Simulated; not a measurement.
# K4Na2F12Mo2, PBE: a self-consistent calculation at fixed positions

Program: an electronic-structure code (development build), plane waves with its own PAW datasets. The cell is a slab in vacuum. It was generated, and needn't be a real material.

## Input

Lengths are in Å, energies in eV and positions fractional. Keys for the starting density, mixing and convergence are left out.

```yaml
crystal:
  lattice:
    - [5.905709, 0.0, 0.0]
    - [3.078463, -4.976243, 0.0]
    - [0.0, 0.0, 18.591309]
  atoms:
    - { symbol: K, position: [0.346537, 0.39905, 0.098243] }
    - { symbol: K, position: [0.585102, 0.833487, 0.363987] }
    - { symbol: K, position: [0.987924, 0.107466, 0.223185] }
    - { symbol: K, position: [0.222907, 0.551547, 0.484169] }
    - { symbol: Na, position: [0.641222, 0.769843, 0.161184] }
    - { symbol: Na, position: [0.921205, 0.182256, 0.426792] }
    - { symbol: F, position: [0.342287, 0.897262, 0.092312] }
    - { symbol: F, position: [0.569263, 0.363088, 0.356724] }
    - { symbol: F, position: [0.82662, 0.384261, 0.094685] }
    - { symbol: F, position: [0.119035, 0.764118, 0.361148] }
    - { symbol: F, position: [0.971423, 0.604601, 0.22765] }
    - { symbol: F, position: [0.226039, 0.98924, 0.488501] }
    - { symbol: F, position: [0.461703, 0.116697, 0.224706] }
    - { symbol: F, position: [0.710723, 0.550459, 0.495616] }
    - { symbol: F, position: [0.459093, 0.601457, 0.231671] }
    - { symbol: F, position: [0.705265, 0.043555, 0.492216] }
    - { symbol: F, position: [0.84402, 0.936488, 0.09936] }
    - { symbol: F, position: [0.130662, 0.297055, 0.35721] }
    - { symbol: Mo, position: [0.011205, 0.03219, 0.029] }
    - { symbol: Mo, position: [0.269027, 0.495061, 0.291805] }
kpoints:
  mp_grid: { grid: [4, 4, 1], shift: [0.0, 0.0, 0.0] }
magnetization:
  spin_polarized: false
scf:
  occupations: { method: fermi_dirac }
  lower_state_search: "off"
hamiltonian:
  pseudopotentials: { kind: paw }
  xc: pbe
basis:
  ecutwfc: 420
```

## Result

- Free energy: -28742.0085 eV per cell, -1437.1004 eV per atom (its zero depends on the PAW datasets)
- Energy extrapolated to zero smearing: -28741.5362 eV per cell
- Valence electrons: 166
- k-points at the start of the run: 10
- Spin: not polarised

Electrons near each atom are the smooth valence density's integral over a sphere (radii in Å: K 1.40, Na 1.40, F 0.96, Mo 1.40). The spheres may overlap, only waves up to 11 Å⁻¹ are summed, and the values aren't ionic charges.

| Atom | Electrons |
|---|---|
| K 1 | 7.83 |
| K 2 | 7.83 |
| K 3 | 7.83 |
| K 4 | 7.83 |
| Na 5 | 8.86 |
| Na 6 | 8.86 |
| F 7 | 6.72 |
| F 8 | 6.74 |
| F 9 | 6.69 |
| F 10 | 6.76 |
| F 11 | 6.76 |
| F 12 | 6.61 |
| F 13 | 6.70 |
| F 14 | 6.55 |
| F 15 | 6.77 |
| F 16 | 6.57 |
| F 17 | 6.76 |
| F 18 | 6.70 |
| Mo 19 | 12.69 |
| Mo 20 | 13.30 |

Long-wave Fourier components of the smooth valence density, as the integral over the cell of the density times exp(-iG·r), in electrons:

| h k l | d, Å | Re | Im |
|---|---|---|---|
| 0 0 1 | 18.591 | -13.5 | -98.1 |
| 0 0 2 | 9.296 | 8.50 | -2.65 |
| 0 0 3 | 6.197 | -13.0 | -27.0 |
| 1 1 0 | 5.135 | 15.2 | 0.25 |
| 1 0 0 | 5.022 | 7.39 | -6.55 |
| 0 1 0 | 4.976 | 2.82 | -0.49 |
| 1 1 1 | 4.949 | 7.88 | -5.62 |
| 1 1 -1 | 4.949 | -3.15 | -3.12 |
| 1 0 1 | 4.848 | -3.08 | 6.26 |
| 1 0 -1 | 4.848 | 12.8 | 1.93 |
| 0 1 1 | 4.807 | 14.2 | 10.0 |
| 0 1 -1 | 4.807 | 10.9 | -5.11 |
| 0 0 4 | 4.648 | 9.65 | -8.82 |
| 1 1 2 | 4.495 | 10.8 | -8.95 |

This state isn't known to be the ground state.
